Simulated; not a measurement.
# O3PrCr, PBE: a self-consistent calculation at fixed positions

Program: an electronic-structure code (development build), plane waves with its own PAW datasets. The cell is strained, with displaced atoms. It was generated, and needn't be a real material.

## Input

Lengths are in Å, energies in eV and positions fractional. Keys for the starting density, mixing and convergence are left out.

```yaml
crystal:
  lattice:
    - [3.958339, 0.009648, 0.091583]
    - [0.009648, 3.842441, -0.055961]
    - [0.091583, -0.055961, 3.829238]
  atoms:
    - { symbol: O, position: [0.48799, 0.503458, 0.982712] }
    - { symbol: O, position: [0.985825, 0.500488, 0.519607] }
    - { symbol: O, position: [0.505679, 0.980816, 0.489544] }
    - { symbol: Pr, position: [0.01077, 0.01593, 0.001832] }
    - { symbol: Cr, position: [0.50015, 0.515213, 0.502152] }
kpoints:
  mp_grid: { grid: [5, 5, 5], shift: [0.5, 0.0, 0.5] }
magnetization:
  spin_polarized: false
scf:
  occupations: { method: fermi_dirac }
  lower_state_search: "off"
hamiltonian:
  pseudopotentials: { kind: paw }
  xc: pbe
basis:
  ecutwfc: 420
```

## Result

- Free energy: -12018.7552 eV per cell, -2403.7510 eV per atom (its zero depends on the PAW datasets)
- Energy extrapolated to zero smearing: -12018.4988 eV per cell
- Valence electrons: 45
- k-points at the start of the run: 63
- Spin: not polarised

Electrons near each atom are the smooth valence density's integral over a sphere (radii in Å: O 0.95, Pr 1.40, Cr 1.40). The spheres may overlap, only waves up to 11 Å⁻¹ are summed, and the values aren't ionic charges.

| Atom | Electrons |
|---|---|
| O 1 | 5.72 |
| O 2 | 5.69 |
| O 3 | 5.73 |
| Pr 4 | 10.32 |
| Cr 5 | 14.76 |

Long-wave Fourier components of the smooth valence density, as the integral over the cell of the density times exp(-iG·r), in electrons:

| h k l | d, Å | Re | Im |
|---|---|---|---|
| 1 0 0 | 3.955 | -8.24 | -0.27 |
| 0 1 0 | 3.841 | -8.29 | 1.00 |
| 0 0 1 | 3.825 | -8.23 | 0.90 |
| 1 0 1 | 2.817 | 9.81 | -1.06 |
| 1 1 0 | 2.764 | 9.45 | -2.20 |
| 0 1 -1 | 2.751 | 9.46 | -0.34 |
| 1 -1 0 | 2.747 | 9.47 | 1.68 |
| 1 0 -1 | 2.687 | 9.27 | -1.33 |
| 0 1 1 | 2.671 | 9.12 | -3.13 |
| 1 -1 1 | 2.290 | 6.62 | -0.25 |
| 1 1 1 | 2.253 | 6.38 | 1.21 |
| 1 1 -1 | 2.228 | 6.23 | 0.71 |
| 1 -1 -1 | 2.177 | 5.91 | -0.72 |
| 2 0 0 | 1.978 | 17.6 | 0.43 |

This state isn't known to be the ground state. Spin polarisation was switched off, and a magnetic state may lie much lower.
